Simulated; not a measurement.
# Co2VGa, r2SCAN: a self-consistent calculation at fixed positions

Program: an electronic-structure code (development build), plane waves with its own PAW datasets. The cell is a slab in vacuum. It was generated, and needn't be a real material.

## Input

Lengths are in Å, energies in eV and positions fractional. Keys for the starting density, mixing and convergence are left out.

```yaml
crystal:
  lattice:
    - [4.047368, 0.0, 0.0]
    - [2.084971, 3.575915, 0.0]
    - [0.0, 0.0, 19.40100896]
  atoms:
    - { symbol: Co, position: [0.563998, 0.511702, 0.530841] }
    - { symbol: Co, position: [0.166851, 0.216358, 0.43812154] }
    - { symbol: V, position: [0.244217, 0.159531, 0.56187846] }
    - { symbol: Ga, position: [0.964578, 0.864807, 0.49036992] }
kpoints:
  mp_grid: { grid: [5, 5, 1], shift: [0.5, 0.5, 0.0] }
magnetization:
  spin_polarized: false
scf:
  occupations: { method: gaussian, width: 0.1805 }
  lower_state_search: "off"
hamiltonian:
  pseudopotentials: { kind: paw }
  xc: r2scan
efield:
  axis: 3
  dipole_correction: true
  amplitude: 0.219
basis:
  ecutwfc: 500
```

## Result

- Free energy: -16965.2211 eV per cell, -4241.3053 eV per atom (its zero depends on the PAW datasets)
- Energy extrapolated to zero smearing: -16965.1824 eV per cell
- Valence electrons: 60
- k-points at the start of the run: 13
- Spin: not polarised

Electrons near each atom are the smooth valence density's integral over a sphere (radii in Å: Co 1.39, V 1.40, Ga 1.40). The spheres may overlap, only waves up to 11 Å⁻¹ are summed, and the values aren't ionic charges.

| Atom | Electrons |
|---|---|
| Co 1 | 16.86 |
| Co 2 | 16.40 |
| V 3 | 12.08 |
| Ga 4 | 12.45 |

Long-wave Fourier components of the smooth valence density, as its integral over the cell times exp(-iG·r), in electrons:

| h k l | d, Å | Re | Im |
|---|---|---|---|
| 0 0 1 | 19.401 | -56.9 | 0.92 |
| 0 0 2 | 9.700 | 48.2 | -1.81 |
| 0 0 3 | 6.467 | -35.8 | 2.68 |
| 0 0 4 | 4.850 | 22.1 | -3.57 |
| 0 0 5 | 3.880 | -9.27 | 4.54 |
| 0 1 0 | 3.576 | 0.64 | -12.5 |
| 1 1 0 | 3.548 | -0.54 | -11.8 |
| 0 1 1 | 3.517 | -2.18 | 8.65 |
| 0 1 -1 | 3.517 | 1.53 | 13.2 |
| 1 0 0 | 3.496 | 4.13 | -13.2 |
| 1 1 1 | 3.490 | -0.22 | 13.7 |
| 1 1 -1 | 3.490 | -0.71 | 7.60 |
| 1 0 1 | 3.441 | -5.72 | 6.36 |
| 1 0 -1 | 3.441 | -1.90 | 17.1 |

This state isn't known to be the ground state.
